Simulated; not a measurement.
# O7Ba2Cu3Pr, PBE: a self-consistent calculation at fixed positions

Program: an electronic-structure code (development build), plane waves with its own PAW datasets. The cell is strained, with displaced atoms. It was generated, and needn't be a real material.

## Input

Lengths are in Å, energies in eV and positions fractional. Keys for the starting density, mixing and convergence are left out.

```yaml
crystal:
  lattice:
    - [3.989544, -0.03489, 0.016428]
    - [-0.035481, 3.926774, 0.083997]
    - [0.049832, 0.250544, 12.016381]
  atoms:
    - { symbol: O, position: [0.003375, 0.999469, 0.157703] }
    - { symbol: O, position: [0.009168, 0.008972, 0.843259] }
    - { symbol: O, position: [0.495266, 0.999842, 0.370989] }
    - { symbol: O, position: [0.489045, 0.992024, 0.62676] }
    - { symbol: Ba, position: [0.503606, 0.511746, 0.190489] }
    - { symbol: Ba, position: [0.503094, 0.517352, 0.811327] }
    - { symbol: Cu, position: [0.013798, 0.000537, 0.004088] }
    - { symbol: O, position: [0.99479, 0.521654, 7.0e-06] }
    - { symbol: Pr, position: [0.493809, 0.496357, 0.504761] }
    - { symbol: O, position: [0.008879, 0.502336, 0.369398] }
    - { symbol: O, position: [0.992832, 0.487519, 0.630454] }
    - { symbol: Cu, position: [0.998466, 0.00157, 0.348078] }
    - { symbol: Cu, position: [0.99366, 0.99382, 0.652639] }
kpoints:
  mp_grid: { grid: [5, 5, 2], shift: [0.0, 0.0, 0.0] }
magnetization:
  spin_polarized: false
scf:
  occupations: { method: fermi_dirac }
  lower_state_search: "off"
hamiltonian:
  pseudopotentials: { kind: paw }
  xc: pbe
basis:
  ecutwfc: 420
```

## Result

- Free energy: -42686.8053 eV per cell, -3283.6004 eV per atom (its zero depends on the PAW datasets)
- Energy extrapolated to zero smearing: -42686.5571 eV per cell
- Valence electrons: 132
- k-points at the start of the run: 26
- Spin: not polarised

Electrons near each atom are the smooth valence density's integral over a sphere (radii in Å: O 0.95, Ba 1.40, Cu 1.40, Pr 1.40). The spheres may overlap, only waves up to 11 Å⁻¹ are summed, and the values aren't ionic charges.

| Atom | Electrons |
|---|---|
| O 1 | 5.61 |
| O 2 | 5.58 |
| O 3 | 5.62 |
| O 4 | 5.65 |
| Ba 5 | 7.38 |
| Ba 6 | 7.39 |
| Cu 7 | 19.18 |
| O 8 | 5.56 |
| Pr 9 | 10.33 |
| O 10 | 5.63 |
| O 11 | 5.65 |
| Cu 12 | 18.90 |
| Cu 13 | 18.93 |

Long-wave Fourier components of the smooth valence density, as the integral over the cell of the density times exp(-iG·r), in electrons:

| h k l | d, Å | Re | Im |
|---|---|---|---|
| 0 0 1 | 12.008 | -12.0 | -0.19 |
| 0 0 2 | 6.004 | 5.07 | -1.29 |
| 0 0 3 | 4.003 | 40.2 | -0.32 |
| 1 0 0 | 3.989 | 45.5 | -1.48 |
| 0 1 0 | 3.924 | 35.2 | 1.54 |
| 1 0 1 | 3.796 | 11.6 | -1.64 |
| 0 1 1 | 3.777 | 1.29 | 0.16 |
| 1 0 -1 | 3.776 | 12.5 | -0.60 |
| 0 1 -1 | 3.684 | 1.95 | 1.35 |
| 0 1 2 | 3.350 | -3.16 | -0.53 |
| 1 0 2 | 3.336 | 5.93 | -2.00 |
| 1 0 -2 | 3.309 | 4.27 | -1.19 |
| 0 1 -2 | 3.223 | -4.38 | 0.30 |
| 0 0 4 | 3.002 | -21.8 | -2.15 |

This state isn't known to be the ground state. Spin polarisation was switched off, and a magnetic state may lie much lower.
